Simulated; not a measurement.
# Lu2K4, PBE: a self-consistent calculation at fixed positions

Program: an electronic-structure code (development build), plane waves with its own PAW datasets. The cell is a known structure type with other elements put in, at an estimated volume, with no exact symmetry. It was generated, and needn't be a real material.

## Input

Lengths are in Å, energies in eV and positions fractional. Keys for the starting density, mixing and convergence are left out.

```yaml
crystal:
  lattice:
    - [-0.03091716, 4.62838626, 4.64350692]
    - [4.62834872, -0.021146, 4.63373477]
    - [4.56414002, 4.5544064, 0.0430627]
  atoms:
    - { symbol: Lu, position: [0.014308, 0.02166, 0.981854] }
    - { symbol: Lu, position: [0.239893, 0.244589, 0.244577] }
    - { symbol: K, position: [0.650371, 0.630347, 0.605075] }
    - { symbol: K, position: [0.131736, 0.59678, 0.647297] }
    - { symbol: K, position: [0.615646, 0.631223, 0.125605] }
    - { symbol: K, position: [0.626481, 0.122939, 0.62436] }
kpoints:
  mp_grid: { grid: [4, 4, 4], shift: [0.5, 0.0, 0.5] }
magnetization:
  spin_polarized: false
scf:
  occupations: { method: fermi_dirac }
  lower_state_search: "off"
hamiltonian:
  pseudopotentials: { kind: paw }
  xc: pbe
basis:
  ecutwfc: 420
```

## Result

- Free energy: -35610.0735 eV per cell, -5935.0122 eV per atom (its zero depends on the PAW datasets)
- Energy extrapolated to zero smearing: -35609.9325 eV per cell
- Valence electrons: 86
- k-points at the start of the run: 32
- Spin: not polarised

Electrons near each atom are the smooth valence density's integral over a sphere (radii in Å: Lu 1.40, K 1.40). The spheres may overlap, only waves up to 11 Å⁻¹ are summed, and the values aren't ionic charges.

| Atom | Electrons |
|---|---|
| Lu 1 | 22.71 |
| Lu 2 | 22.71 |
| K 3 | 7.94 |
| K 4 | 7.94 |
| K 5 | 7.95 |
| K 6 | 7.95 |

Long-wave Fourier components of the smooth valence density, as its integral over the cell times exp(-iG·r), in electrons:

| h k l | d, Å | Re | Im |
|---|---|---|---|
| 1 0 0 | 5.367 | 13.3 | -13.3 |
| 0 1 0 | 5.352 | 11.8 | -15.1 |
| 1 1 1 | 5.319 | 9.03 | 8.54 |
| 0 0 1 | 5.254 | 12.3 | -9.16 |
| 1 1 0 | 4.617 | -2.48 | -6.62 |
| 0 1 1 | 4.611 | 1.06 | -1.85 |
| 1 0 1 | 4.601 | 0.67 | -1.65 |
| 1 -1 0 | 3.291 | 35.8 | 2.49 |
| 2 1 1 | 3.278 | 35.1 | 1.72 |
| 1 2 1 | 3.275 | 34.8 | -0.23 |
| 1 0 -1 | 3.251 | 35.0 | -5.46 |
| 0 1 -1 | 3.240 | 34.6 | -3.48 |
| 1 1 2 | 3.224 | 35.1 | 1.92 |
| 0 2 1 | 2.799 | 19.8 | 21.6 |

This state isn't known to be the ground state.
